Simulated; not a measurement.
# Li2CaF8Hf, LDA: a self-consistent calculation at fixed positions

Program: an electronic-structure code (development build), plane waves with its own PAW datasets. The cell is strained, with displaced atoms. It was generated, and needn't be a real material.

## Input

Lengths are in Å, energies in eV and positions fractional. Keys for the starting density, mixing and convergence are left out.

```yaml
crystal:
  lattice:
    - [-0.040384, 5.262381, -0.050654]
    - [5.300272, -0.040384, -0.039348]
    - [2.670495, 2.663201, -5.34618]
  atoms:
    - { symbol: Li, position: [0.513193, 0.531026, 0.972703] }
    - { symbol: Ca, position: [0.016552, 0.01047, 0.974297] }
    - { symbol: F, position: [0.564278, 0.674214, 0.188991] }
    - { symbol: F, position: [0.307798, 0.741459, 0.811824] }
    - { symbol: F, position: [0.261055, 0.126456, 0.186325] }
    - { symbol: F, position: [0.909919, 0.459427, 0.783263] }
    - { symbol: F, position: [0.968504, 0.623484, 0.381454] }
    - { symbol: F, position: [0.392049, 0.351056, 0.630605] }
    - { symbol: F, position: [0.605887, 0.004319, 0.387382] }
    - { symbol: F, position: [0.951553, 0.975287, 0.651848] }
    - { symbol: Hf, position: [0.251873, 0.763048, 0.508131] }
    - { symbol: Li, position: [0.714228, 0.237422, 0.511685] }
kpoints:
  mp_grid: { grid: [4, 4, 4], shift: [0.0, 0.0, 0.5] }
magnetization:
  spin_polarized: false
scf:
  occupations: { method: fermi_dirac, width: 0.0745 }
  lower_state_search: "off"
hamiltonian:
  pseudopotentials: { kind: paw }
  xc: lda
basis:
  ecutwfc: 420
```

## Result

- Free energy: -24022.6576 eV per cell, -2001.8881 eV per atom (its zero depends on the PAW datasets)
- Energy extrapolated to zero smearing: -24022.6576 eV per cell
- Valence electrons: 98
- k-points at the start of the run: 32
- Spin: not polarised

Electrons near each atom are the smooth valence density's integral over a sphere (radii in Å: Li 1.40, Ca 1.40, F 0.96, Hf 1.40). The spheres may overlap, only waves up to 11 Å⁻¹ are summed, and the values aren't ionic charges.

| Atom | Electrons |
|---|---|
| Li 1 | 3.26 |
| Ca 2 | 8.46 |
| F 3 | 6.68 |
| F 4 | 6.74 |
| F 5 | 6.69 |
| F 6 | 6.76 |
| F 7 | 6.69 |
| F 8 | 6.72 |
| F 9 | 6.79 |
| F 10 | 6.72 |
| Hf 11 | 24.39 |
| Li 12 | 3.56 |

Long-wave Fourier components of the smooth valence density, as its integral over the cell times exp(-iG·r), in electrons:

| h k l | d, Å | Re | Im |
|---|---|---|---|
| 0 0 1 | 5.300 | -23.6 | 4.67 |
| 0 1 1 | 4.769 | 1.69 | -22.4 |
| 1 0 1 | 4.750 | 7.21 | 23.3 |
| 0 1 0 | 4.711 | 6.39 | 25.0 |
| 1 0 0 | 4.676 | 3.54 | -22.9 |
| 1 -1 0 | 3.763 | -11.8 | -3.88 |
| 1 1 1 | 3.705 | -13.6 | 1.45 |
| 1 -1 1 | 3.073 | 24.2 | -0.53 |
| 1 1 2 | 3.072 | 23.9 | 0.47 |
| 1 -1 -1 | 3.064 | 27.1 | 6.69 |
| 1 1 0 | 3.002 | 19.7 | -2.82 |
| 0 1 2 | 2.961 | -0.20 | 9.34 |
| 1 0 2 | 2.960 | -5.38 | -6.12 |
| 0 1 -1 | 2.919 | -2.23 | -8.36 |

This state isn't known to be the ground state.
